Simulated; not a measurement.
# As, PBE: a self-consistent calculation at fixed positions

Program: an electronic-structure code (development build), plane waves with its own PAW datasets. The system is an isolated atom, molecule or cluster in a periodic box.

## Input

Lengths are in Å, energies in eV and positions fractional. Keys for the starting density, mixing and convergence are left out.

```yaml
crystal:
  lattice:
    - [7.866157, 0.0, 0.0]
    - [0.0, 8.339775, 0.0]
    - [0.0, 0.0, 7.362738]
  atoms:
    - { symbol: As, position: [0.478988, 0.910609, 0.991805] }
kpoints:
  mp_grid: { grid: [1, 1, 1], shift: [0.0, 0.0, 0.0] }
magnetization:
  spin_polarized: false
scf:
  occupations: { method: fermi_dirac }
  lower_state_search: "off"
hamiltonian:
  pseudopotentials: { kind: paw }
  xc: pbe
basis:
  ecutwfc: 420
```

## Result

- Free energy: -4851.8566 eV per cell, -4851.8566 eV per atom (its zero depends on the PAW datasets)
- Energy extrapolated to zero smearing: -4851.6487 eV per cell
- Valence electrons: 15
- k-points at the start of the run: 1
- Spin: not polarised

Electrons near each atom are the smooth valence density's integral over a sphere (radii in Å: As 1.40). The spheres may overlap, only waves up to 11 Å⁻¹ are summed, and the values aren't ionic charges.

| Atom | Electrons |
|---|---|
| As 1 | 13.43 |

Long-wave Fourier components of the smooth valence density, as its integral over the cell times exp(-iG·r), in electrons:

| h k l | d, Å | Re | Im |
|---|---|---|---|
| 0 1 0 | 8.340 | 11.9 | 7.47 |
| 1 0 0 | 7.866 | -13.8 | -1.83 |
| 0 0 1 | 7.363 | 13.8 | 0.71 |
| 1 1 0 | 5.722 | -10.1 | -8.37 |
| 1 -1 0 | 5.722 | -11.9 | 5.45 |
| 0 1 1 | 5.519 | 10.6 | 7.47 |
| 0 1 -1 | 5.519 | 11.3 | 6.33 |
| 1 0 1 | 5.375 | -12.7 | -2.35 |
| 1 0 -1 | 5.375 | -12.8 | -1.04 |
| 1 1 1 | 4.518 | -8.96 | -8.26 |
| 1 1 -1 | 4.518 | -9.75 | -7.30 |
| 1 -1 1 | 4.518 | -11.3 | 4.50 |
| 1 -1 -1 | 4.518 | -10.8 | 5.64 |
| 0 2 0 | 4.170 | 5.11 | 10.6 |

This state isn't known to be the ground state.
